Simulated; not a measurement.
# Li3BaHg2, a composed functional: a self-consistent calculation at fixed positions

Program: an electronic-structure code (development build), plane waves with its own PAW datasets. The cell is a known structure type with other elements put in, at an estimated volume. It was generated, and needn't be a real material.

## Input

Lengths are in Å, energies in eV and positions fractional. Keys for the starting density, mixing and convergence are left out.

```yaml
crystal:
  lattice:
    - [4.562001, 0.0, 0.0]
    - [-2.281001, 3.950813, 0.0]
    - [0.0, 0.0, 7.222419]
  atoms:
    - { symbol: Li, position: [0.3333, 0.6667, 0.647] }
    - { symbol: Li, position: [0.6667, 0.3333, 0.353] }
    - { symbol: Li, position: [0.0, 0.0, 0.5] }
    - { symbol: Ba, position: [0.0, 0.0, 0.0] }
    - { symbol: Hg, position: [0.3333, 0.6667, 0.24492] }
    - { symbol: Hg, position: [0.6667, 0.3333, 0.75508] }
kpoints:
  mp_grid: { grid: [3, 3, 2], shift: [0, 0, 0] }
magnetization:
  spin_polarized: false
scf:
  occupations: { method: fermi_dirac }
hamiltonian:
  pseudopotentials: { kind: paw }
  xc:
    exchange: hjs_pbesol
    correlation: pbesol
    exx: { coeff: 0.15, omega: 0.237 }
basis:
  ecutwfc: 420
```

## Result

The hybrid ran on the mesh above. Its free energy and density were then corrected to a 5×5×3 mesh, by adding the change that a PBEsol run showed between the two meshes.

- Free energy: -33875.5886 eV per cell, -5645.9314 eV per atom (its zero depends on the PAW datasets)
- Valence electrons: 59
- k-points at the start of the run: 8
- Spin: not polarised

Electrons near each atom are the smooth valence density's integral over a sphere (radii in Å: Li 1.40, Ba 1.40, Hg 1.40). The spheres may overlap, only waves up to 11 Å⁻¹ are summed, and the values aren't ionic charges.

| Atom | Electrons |
|---|---|
| Li 1 | 2.73 |
| Li 2 | 2.73 |
| Li 3 | 2.58 |
| Ba 4 | 7.46 |
| Hg 5 | 18.68 |
| Hg 6 | 18.68 |

Long-wave Fourier components of the smooth valence density, as its integral over the cell times exp(-iG·r), in electrons:

| h k l | d, Å | Re | Im |
|---|---|---|---|
| 0 0 1 | 7.222 | 3.36 | 0.00 |
| 0 1 0 | 3.951 | -9.94 | 0.00 |
| 1 0 0 | 3.951 | -9.94 | 0.00 |
| 1 -1 0 | 3.951 | -9.96 | 0.00 |
| 0 0 2 | 3.611 | -23.0 | 0.00 |
| 0 1 1 | 3.466 | 24.4 | 0.00 |
| 0 1 -1 | 3.466 | -18.3 | 0.00 |
| 1 0 1 | 3.466 | -18.3 | 0.00 |
| 1 0 -1 | 3.466 | 24.4 | 0.00 |
| 1 -1 1 | 3.466 | 24.4 | 0.00 |
| 1 -1 -1 | 3.466 | -18.3 | 0.00 |
| 0 1 2 | 2.666 | 20.1 | 0.00 |
| 0 1 -2 | 2.666 | 11.9 | 0.00 |
| 1 0 2 | 2.666 | 11.9 | 0.00 |

This state isn't known to be the ground state.
